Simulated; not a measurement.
# OH2, PBE: a self-consistent calculation at fixed positions

Program: an electronic-structure code (development build), plane waves with its own PAW datasets. The system is an isolated atom, molecule or cluster in a periodic box.

## Input

Lengths are in Å, energies in eV and positions fractional. Keys for the starting density, mixing and convergence are left out.

```yaml
crystal:
  lattice:
    - [11.951331, 0.0, 0.0]
    - [0.0, 13.052941, 0.0]
    - [0.0, 0.0, 12.421207]
  atoms:
    - { symbol: O, position: [0.493714266, 0.510643102, 0.464224442] }
    - { symbol: H, position: [0.517524223, 0.441756982, 0.492289338] }
    - { symbol: H, position: [0.482475777, 0.558243018, 0.535775558] }
kpoints:
  mp_grid: { grid: [1, 1, 1], shift: [0.0, 0.0, 0.0] }
magnetization:
  spin_polarized: false
scf:
  occupations: { method: fermi_dirac, width: 0.0165 }
  lower_state_search: "off"
hamiltonian:
  pseudopotentials: { kind: paw }
  xc: pbe
basis:
  ecutwfc: 420
```

## Result

- Free energy: -598.9051 eV per cell, -199.6350 eV per atom (its zero depends on the PAW datasets)
- Energy extrapolated to zero smearing: -598.9051 eV per cell
- Valence electrons: 8
- k-points at the start of the run: 1
- Spin: not polarised

Electrons near each atom are the smooth valence density's integral over a sphere (radii in Å: O 0.95, H 0.66). The spheres may overlap, only waves up to 11 Å⁻¹ are summed, and the values aren't ionic charges.

| Atom | Electrons |
|---|---|
| O 1 | 5.80 |
| H 2 | 0.96 |
| H 3 | 0.78 |

Long-wave Fourier components of the smooth valence density, as its integral over the cell times exp(-iG·r), in electrons:

| h k l | d, Å | Re | Im |
|---|---|---|---|
| 0 1 0 | 13.053 | -7.74 | 0.43 |
| 0 0 1 | 12.421 | -7.63 | -1.31 |
| 1 0 0 | 11.951 | -7.76 | -0.25 |
| 0 1 1 | 8.998 | 7.43 | 0.88 |
| 0 1 -1 | 8.998 | 7.34 | -1.70 |
| 1 1 0 | 8.815 | 7.56 | -0.17 |
| 1 -1 0 | 8.815 | 7.47 | 0.67 |
| 1 0 1 | 8.612 | 7.38 | 1.52 |
| 1 0 -1 | 8.612 | 7.45 | -1.04 |
| 1 1 1 | 7.189 | -7.22 | -1.09 |
| 1 1 -1 | 7.189 | -7.22 | 1.41 |
| 1 -1 1 | 7.189 | -7.05 | -1.89 |
| 1 -1 -1 | 7.189 | -7.20 | 0.62 |
| 0 2 0 | 6.527 | 7.02 | -0.81 |

This state isn't known to be the ground state.
